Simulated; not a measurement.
# CsCl, r2SCAN: a self-consistent calculation at fixed positions

Program: an electronic-structure code (development build), plane waves with its own PAW datasets. The cell is strained, with displaced atoms. It was generated, and needn't be a real material.

## Input

Lengths are in Å, energies in eV and positions fractional. Keys for the starting density, mixing and convergence are left out.

```yaml
crystal:
  lattice:
    - [4.118452, -0.061201, -0.003292]
    - [-0.061201, 3.905662, -0.086214]
    - [-0.003292, -0.086214, 3.999517]
  atoms:
    - { symbol: Cs, position: [0.998928, 0.03853, 0.970721] }
    - { symbol: Cl, position: [0.498057, 0.575078, 0.475952] }
kpoints:
  mp_grid: { grid: [5, 5, 5], shift: [0.5, 0.5, 0.0] }
magnetization:
  spin_polarized: false
scf:
  occupations: { method: cold, width: 0.0467 }
  lower_state_search: "off"
hamiltonian:
  pseudopotentials: { kind: paw }
  xc: r2scan
basis:
  ecutwfc: 500
```

## Result

- Free energy: -6773.8602 eV per cell, -3386.9301 eV per atom (its zero depends on the PAW datasets)
- Energy extrapolated to zero smearing: -6773.8602 eV per cell
- Valence electrons: 16
- k-points at the start of the run: 63
- Spin: not polarised

Electrons near each atom are the smooth valence density's integral over a sphere (radii in Å: Cs 1.40, Cl 1.28). The spheres may overlap, only waves up to 11 Å⁻¹ are summed, and the values aren't ionic charges.

| Atom | Electrons |
|---|---|
| Cs 1 | 6.70 |
| Cl 2 | 6.25 |

Long-wave Fourier components of the smooth valence density, as its integral over the cell times exp(-iG·r), in electrons:

| h k l | d, Å | Re | Im |
|---|---|---|---|
| 1 0 0 | 4.117 | -0.21 | -0.03 |
| 0 0 1 | 3.997 | -0.27 | 0.11 |
| 0 1 0 | 3.902 | 0.11 | 1.10 |
| 1 -1 0 | 2.876 | 5.60 | 2.23 |
| 1 0 -1 | 2.871 | 5.97 | -0.94 |
| 1 0 1 | 2.864 | 5.92 | 1.05 |
| 0 1 -1 | 2.855 | 5.12 | -3.03 |
| 1 1 0 | 2.790 | 5.30 | -2.00 |
| 0 1 1 | 2.733 | 5.29 | -1.11 |
| 1 -1 1 | 2.369 | -0.39 | -0.68 |
| 1 1 -1 | 2.324 | -0.43 | 0.64 |
| 1 -1 -1 | 2.302 | -0.58 | -0.59 |
| 1 1 1 | 2.253 | -0.60 | 0.53 |
| 2 0 0 | 2.058 | 2.23 | 0.05 |

This state isn't known to be the ground state.
